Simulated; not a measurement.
# Mn2F10Ca2, PBE: a self-consistent calculation at fixed positions

Program: an electronic-structure code (development build), plane waves with its own PAW datasets. The cell is a known structure type with other elements put in, then strained and with its atoms displaced. It was generated, and needn't be a real material.

## Input

Lengths are in Å, energies in eV and positions fractional. Keys for the starting density, mixing and convergence are left out.

```yaml
crystal:
  lattice:
    - [4.297029, 3.021854, 0.012545]
    - [4.418731, -3.191188, 0.085335]
    - [3.105324, 0.014482, -6.937846]
  atoms:
    - { symbol: Mn, position: [0.996711, 0.003899, 0.997902] }
    - { symbol: Mn, position: [0.005375, 0.997472, 0.483463] }
    - { symbol: F, position: [0.730412, 0.814812, 0.117227] }
    - { symbol: F, position: [0.187371, 0.250762, 0.394439] }
    - { symbol: F, position: [0.263295, 0.209222, 0.875119] }
    - { symbol: F, position: [0.781422, 0.759887, 0.629646] }
    - { symbol: Ca, position: [0.551406, 0.421427, 0.763346] }
    - { symbol: Ca, position: [0.429447, 0.520544, 0.250582] }
    - { symbol: F, position: [0.732558, 0.294619, 0.030103] }
    - { symbol: F, position: [0.722823, 0.270804, 0.464559] }
    - { symbol: F, position: [0.273791, 0.699783, 0.981199] }
    - { symbol: F, position: [0.317948, 0.727676, 0.502805] }
    - { symbol: F, position: [0.909646, 0.094384, 0.753995] }
    - { symbol: F, position: [0.049627, 0.931273, 0.250554] }
kpoints:
  mp_grid: { grid: [4, 4, 3], shift: [0.5, 0.0, 0.0] }
magnetization:
  spin_polarized: false
scf:
  occupations: { method: fermi_dirac }
  lower_state_search: "off"
hamiltonian:
  pseudopotentials: { kind: paw }
  xc: pbe
basis:
  ecutwfc: 420
```

## Result

- Free energy: -19525.5866 eV per cell, -1394.6848 eV per atom (its zero depends on the PAW datasets)
- Energy extrapolated to zero smearing: -19525.2685 eV per cell
- Valence electrons: 120
- k-points at the start of the run: 24
- Spin: not polarised

Electrons near each atom are the smooth valence density's integral over a sphere (radii in Å: Mn 1.40, F 0.96, Ca 1.40). The spheres may overlap, only waves up to 11 Å⁻¹ are summed, and the values aren't ionic charges.

| Atom | Electrons |
|---|---|
| Mn 1 | 16.14 |
| Mn 2 | 16.37 |
| F 3 | 6.72 |
| F 4 | 6.80 |
| F 5 | 6.76 |
| F 6 | 6.71 |
| Ca 7 | 8.71 |
| Ca 8 | 8.61 |
| F 9 | 6.81 |
| F 10 | 6.80 |
| F 11 | 6.77 |
| F 12 | 6.75 |
| F 13 | 6.75 |
| F 14 | 6.77 |

Long-wave Fourier components of the smooth valence density, as its integral over the cell times exp(-iG·r), in electrons:

| h k l | d, Å | Re | Im |
|---|---|---|---|
| 0 0 1 | 6.971 | 0.73 | -2.05 |
| 0 1 0 | 5.012 | 21.3 | -3.97 |
| 1 0 0 | 4.800 | 19.5 | 1.40 |
| 0 1 1 | 4.608 | 7.47 | -1.19 |
| 1 0 1 | 4.533 | -8.87 | -1.19 |
| 1 1 1 | 4.279 | 1.68 | -0.62 |
| 1 1 0 | 3.995 | 49.2 | 1.98 |
| 0 1 -1 | 3.684 | -5.95 | 0.37 |
| 1 0 -1 | 3.551 | 4.22 | 3.16 |
| 0 0 2 | 3.486 | 21.7 | 5.43 |
| 1 1 2 | 3.376 | 23.7 | 0.10 |
| 1 0 2 | 3.243 | 40.1 | 0.52 |
| 0 1 2 | 3.236 | 39.7 | 2.83 |
| 1 -1 0 | 3.104 | 36.5 | 4.34 |

This state isn't known to be the ground state.
